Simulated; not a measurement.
# Yb4Ge8Ni4, PBE: a self-consistent calculation at fixed positions

Program: an electronic-structure code (development build), plane waves with its own PAW datasets. The cell is disordered. It was generated, and needn't be a real material.

## Input

Lengths are in Å, energies in eV and positions fractional. Keys for the starting density, mixing and convergence are left out.

```yaml
crystal:
  lattice:
    - [5.926005, 0.555839, 0.462738]
    - [-0.378108, 8.088424, 0.336963]
    - [0.275991, 0.675757, 6.328686]
  atoms:
    - { symbol: Yb, position: [0.328103, 0.475788, 0.601643] }
    - { symbol: Yb, position: [0.112022, 0.070314, 0.328103] }
    - { symbol: Yb, position: [0.101971, 0.125416, 0.818129] }
    - { symbol: Yb, position: [0.83873, 0.582816, 0.397572] }
    - { symbol: Ge, position: [0.804937, 0.861339, 0.624633] }
    - { symbol: Ge, position: [0.848881, 0.885493, 0.109111] }
    - { symbol: Ge, position: [0.579441, 0.100403, 0.727076] }
    - { symbol: Ge, position: [0.690514, 0.256788, 0.37804] }
    - { symbol: Ge, position: [0.556304, 0.116294, 0.10768] }
    - { symbol: Ge, position: [0.93696, 0.655766, 0.902829] }
    - { symbol: Ge, position: [0.508058, 0.837447, 0.9577] }
    - { symbol: Ge, position: [0.960879, 0.371642, 0.08147] }
    - { symbol: Ni, position: [0.492906, 0.840103, 0.344276] }
    - { symbol: Ni, position: [0.524895, 0.532439, 0.048373] }
    - { symbol: Ni, position: [0.252678, 0.810765, 0.692757] }
    - { symbol: Ni, position: [0.731747, 0.362447, 0.788369] }
kpoints:
  mp_grid: { grid: [3, 3, 3], shift: [0.5, 0.5, 0.0] }
magnetization:
  spin_polarized: false
scf:
  occupations: { method: fermi_dirac }
  lower_state_search: "off"
hamiltonian:
  pseudopotentials: { kind: paw }
  xc: pbe
basis:
  ecutwfc: 420
```

## Result

- Free energy: -112896.4286 eV per cell, -7056.0268 eV per atom (its zero depends on the PAW datasets)
- Energy extrapolated to zero smearing: -112896.1676 eV per cell
- Valence electrons: 280
- k-points at the start of the run: 14
- Spin: not polarised

Electrons near each atom are the smooth valence density's integral over a sphere (radii in Å: Yb 1.40, Ge 1.40, Ni 1.38). The spheres may overlap, only waves up to 11 Å⁻¹ are summed, and the values aren't ionic charges.

| Atom | Electrons |
|---|---|
| Yb 1 | 22.02 |
| Yb 2 | 22.16 |
| Yb 3 | 22.18 |
| Yb 4 | 22.16 |
| Ge 5 | 13.16 |
| Ge 6 | 13.35 |
| Ge 7 | 13.36 |
| Ge 8 | 13.19 |
| Ge 9 | 13.21 |
| Ge 10 | 13.16 |
| Ge 11 | 13.29 |
| Ge 12 | 13.20 |
| Ni 13 | 17.66 |
| Ni 14 | 17.33 |
| Ni 15 | 17.58 |
| Ni 16 | 17.64 |

Long-wave Fourier components of the smooth valence density, as the integral over the cell of the density times exp(-iG·r), in electrons:

| h k l | d, Å | Re | Im |
|---|---|---|---|
| 0 1 0 | 8.014 | 10.7 | 4.87 |
| 0 0 1 | 6.254 | 2.30 | 14.6 |
| 1 0 0 | 5.917 | -5.24 | 26.9 |
| 0 1 1 | 5.304 | 7.24 | -12.6 |
| 1 1 0 | 4.833 | 6.36 | -30.2 |
| 1 -1 0 | 4.690 | 2.75 | -8.67 |
| 0 1 -1 | 4.627 | 0.39 | -1.17 |
| 1 0 1 | 4.592 | 19.4 | 15.2 |
| 1 1 1 | 4.223 | -25.1 | 9.27 |
| 1 0 -1 | 4.054 | -22.1 | 13.1 |
| 0 2 0 | 4.007 | 16.9 | 1.24 |
| 1 -1 1 | 3.782 | 0.20 | -3.02 |
| 1 -1 -1 | 3.723 | -1.19 | 12.0 |
| 0 2 1 | 3.612 | -16.0 | -14.5 |

This state isn't known to be the ground state. Spin polarisation was switched off, and a magnetic state may lie much lower.
